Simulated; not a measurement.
# CH4, PBE: a self-consistent calculation at fixed positions

Program: an electronic-structure code (development build), plane waves with its own PAW datasets. The system is an isolated atom, molecule or cluster in a periodic box.

## Input

Lengths are in Å, energies in eV and positions fractional. Keys for the starting density, mixing and convergence are left out.

```yaml
crystal:
  lattice:
    - [10.194056, 0.0, 0.0]
    - [0.0, 10.315755, 0.0]
    - [0.0, 0.0, 10.40661]
  atoms:
    - { symbol: C, position: [0.469291956, 0.521461707, 0.513376114] }
    - { symbol: H, position: [0.574985673, 0.505301373, 0.518758512] }
    - { symbol: H, position: [0.43492222, 0.579999744, 0.58366658] }
    - { symbol: H, position: [0.454979816, 0.556579832, 0.41633342] }
    - { symbol: H, position: [0.425014327, 0.420000256, 0.513623617] }
kpoints:
  mp_grid: { grid: [1, 1, 1], shift: [0.0, 0.0, 0.0] }
magnetization:
  spin_polarized: false
scf:
  occupations: { method: methfessel_paxton, width: 0.0392 }
  lower_state_search: "off"
hamiltonian:
  pseudopotentials: { kind: paw }
  xc: pbe
basis:
  ecutwfc: 420
```

## Result

- Free energy: -315.4915 eV per cell, -63.0983 eV per atom (its zero depends on the PAW datasets)
- Energy extrapolated to zero smearing: -315.4915 eV per cell
- Valence electrons: 8
- k-points at the start of the run: 1
- Spin: not polarised

Electrons near each atom are the smooth valence density's integral over a sphere (radii in Å: C 1.06, H 0.66). The spheres may overlap, only waves up to 11 Å⁻¹ are summed, and the values aren't ionic charges.

| Atom | Electrons |
|---|---|
| C 1 | 4.64 |
| H 2 | 0.87 |
| H 3 | 0.97 |
| H 4 | 0.88 |
| H 5 | 0.81 |

Long-wave Fourier components of the smooth valence density, as its integral over the cell times exp(-iG·r), in electrons:

| h k l | d, Å | Re | Im |
|---|---|---|---|
| 0 0 1 | 10.407 | -7.41 | 0.52 |
| 0 1 0 | 10.316 | -7.35 | 0.88 |
| 1 0 0 | 10.194 | -7.27 | -1.38 |
| 0 1 1 | 7.326 | 6.76 | -1.22 |
| 0 1 -1 | 7.326 | 6.88 | -0.29 |
| 1 0 1 | 7.282 | 6.83 | 0.80 |
| 1 0 -1 | 7.282 | 6.65 | 1.71 |
| 1 1 0 | 7.251 | 6.83 | 0.39 |
| 1 -1 0 | 7.251 | 6.56 | 2.05 |
| 1 1 1 | 5.949 | -6.35 | 0.04 |
| 1 1 -1 | 5.949 | -6.30 | -0.82 |
| 1 -1 1 | 5.949 | -6.24 | -1.43 |
| 1 -1 -1 | 5.949 | -5.98 | -2.20 |
| 0 0 2 | 5.203 | 5.90 | -0.91 |

This state isn't known to be the ground state.
